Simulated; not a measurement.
# H4Eu2Ga4, PBE: a self-consistent calculation at fixed positions

Program: an electronic-structure code (development build), plane waves with its own PAW datasets. The cell is a known structure type with other elements put in, at an estimated volume. It was generated, and needn't be a real material.

## Input

Lengths are in Å, energies in eV and positions fractional. Keys for the starting density, mixing and convergence are left out.

```yaml
crystal:
  lattice:
    - [4.49176042, 7.77995228, 0.0]
    - [-2.24588021, 3.88997614, 0.0]
    - [0.0, 0.0, 4.85924744]
  atoms:
    - { symbol: H, position: [0.16665, 0.3334, 0.1232] }
    - { symbol: H, position: [0.66665, 0.3334, 0.1232] }
    - { symbol: H, position: [0.33335, 0.6666, 0.8768] }
    - { symbol: H, position: [0.83335, 0.6666, 0.8768] }
    - { symbol: Eu, position: [0.0, 0.0, 0.0], spin: 7.0 }
    - { symbol: Eu, position: [0.5, 0.0, 0.0], spin: 7.0 }
    - { symbol: Ga, position: [0.16665, 0.3334, 0.468] }
    - { symbol: Ga, position: [0.66665, 0.3334, 0.468] }
    - { symbol: Ga, position: [0.33335, 0.6666, 0.532] }
    - { symbol: Ga, position: [0.83335, 0.6666, 0.532] }
kpoints:
  mp_grid: { grid: [3, 5, 4], shift: [0.0, 0.5, 0.0] }
magnetization:
  spin_polarized: true
scf:
  occupations: { method: fermi_dirac }
hamiltonian:
  pseudopotentials: { kind: paw }
  xc: pbe
basis:
  ecutwfc: 420
```

## Result

- Free energy: -32732.5042 eV per cell, -3273.2504 eV per atom (its zero depends on the PAW datasets)
- Energy extrapolated to zero smearing: -32732.4630 eV per cell
- Valence electrons: 90
- k-points at the start of the run: 31
- Spin: collinear
- Total spin moment of the cell: about 13.9 μB

Electrons near each atom are the smooth valence density's integral over a sphere (radii in Å: H 0.66, Eu 1.40, Ga 1.40). The spheres may overlap, only waves up to 11 Å⁻¹ are summed, and the values aren't ionic charges. The spin moments are the program's own, from other spheres that don't overlap.

| Atom | Electrons | Spin moment, μB |
|---|---|---|
| H 1 | 0.66 | -0.01 |
| H 2 | 0.66 | -0.01 |
| H 3 | 0.66 | -0.01 |
| H 4 | 0.66 | -0.01 |
| Eu 5 | 14.71 | 6.71 |
| Eu 6 | 14.71 | 6.71 |
| Ga 7 | 12.14 | 0.00 |
| Ga 8 | 12.14 | 0.00 |
| Ga 9 | 12.14 | 0.00 |
| Ga 10 | 12.14 | 0.00 |

Long-wave Fourier components of the smooth valence density, as its integral over the cell times exp(-iG·r), in electrons:

| h k l | d, Å | Re | Im |
|---|---|---|---|
| 0 0 1 | 4.859 | -14.8 | 0.00 |
| 0 1 0 | 3.890 | 1.23 | 0.00 |
| 2 0 0 | 3.890 | 1.25 | 0.00 |
| 2 1 0 | 3.890 | 1.24 | 0.00 |
| 0 1 1 | 3.037 | 28.5 | 0.00 |
| 0 1 -1 | 3.037 | 44.6 | 0.00 |
| 2 0 1 | 3.037 | 28.5 | 0.00 |
| 2 0 -1 | 3.037 | 44.5 | 0.00 |
| 2 1 1 | 3.037 | 44.5 | 0.00 |
| 2 1 -1 | 3.037 | 28.5 | 0.00 |
| 0 0 2 | 2.430 | 45.4 | 0.00 |
| 2 -1 0 | 2.246 | 46.5 | 0.00 |
| 2 2 0 | 2.246 | 46.5 | 0.00 |
| 4 1 0 | 2.246 | 46.5 | 0.00 |

This state isn't known to be the ground state.
